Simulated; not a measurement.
# NiDyC2, a composed functional: a self-consistent calculation at fixed positions

Program: an electronic-structure code (development build), plane waves with its own PAW datasets. The cell is a known structure type with other elements put in, then strained and with its atoms displaced. It was generated, and needn't be a real material.

## Input

Lengths are in Å, energies in eV and positions fractional. Keys for the starting density, mixing and convergence are left out.

```yaml
crystal:
  lattice:
    - [-3.61595, 0.015311, -0.015466]
    - [0.022903, -2.270553, 3.001171]
    - [0.003446, 2.295945, 3.020112]
  atoms:
    - { symbol: Ni, position: [0.505612, 0.606113, 0.631894] }
    - { symbol: Dy, position: [0.995222, 0.030511, 0.962705] }
    - { symbol: C, position: [0.458825, 0.155039, 0.432955] }
    - { symbol: C, position: [0.502817, 0.458533, 0.160461] }
kpoints:
  mp_grid: { grid: [5, 5, 5], shift: [0.5, 0.0, 0.0] }
magnetization:
  spin_polarized: false
scf:
  occupations: { method: fermi_dirac }
  lower_state_search: standard
hamiltonian:
  pseudopotentials: { kind: paw }
  xc: { exchange: r2scan, correlation: pbesol }
basis:
  ecutwfc: 500
```

## Result

- Free energy: -16981.1549 eV per cell, -4245.2887 eV per atom (its zero depends on the PAW datasets)
- Energy extrapolated to zero smearing: -16981.0089 eV per cell
- Valence electrons: 46
- k-points at the start of the run: 63
- Spin: not polarised

Electrons near each atom are the smooth valence density's integral over a sphere (radii in Å: Ni 1.38, Dy 1.40, C 1.06). The spheres may overlap, only waves up to 11 Å⁻¹ are summed, and the values aren't ionic charges.

| Atom | Electrons |
|---|---|
| Ni 1 | 18.39 |
| Dy 2 | 17.89 |
| C 3 | 4.32 |
| C 4 | 4.33 |

Long-wave Fourier components of the smooth valence density, as its integral over the cell times exp(-iG·r), in electrons:

| h k l | d, Å | Re | Im |
|---|---|---|---|
| 0 0 1 | 3.653 | 2.83 | 10.8 |
| 0 1 0 | 3.624 | 1.25 | 3.42 |
| 1 0 0 | 3.616 | -6.02 | 0.27 |
| 0 1 1 | 3.010 | 9.83 | -10.3 |
| 1 -1 0 | 2.575 | 22.3 | 7.46 |
| 1 0 1 | 2.572 | 19.4 | -3.71 |
| 1 0 -1 | 2.568 | 20.6 | 4.77 |
| 1 1 0 | 2.544 | 20.8 | -8.14 |
| 1 -1 -1 | 2.324 | 11.3 | -9.46 |
| 1 1 1 | 2.304 | 12.4 | 10.8 |
| 0 1 -1 | 2.283 | 19.7 | -2.18 |
| 1 -1 1 | 1.938 | -2.27 | 5.72 |
| 1 1 -1 | 1.923 | -1.62 | -4.41 |
| 0 1 2 | 1.843 | 15.3 | 10.1 |

This state isn't known to be the ground state.
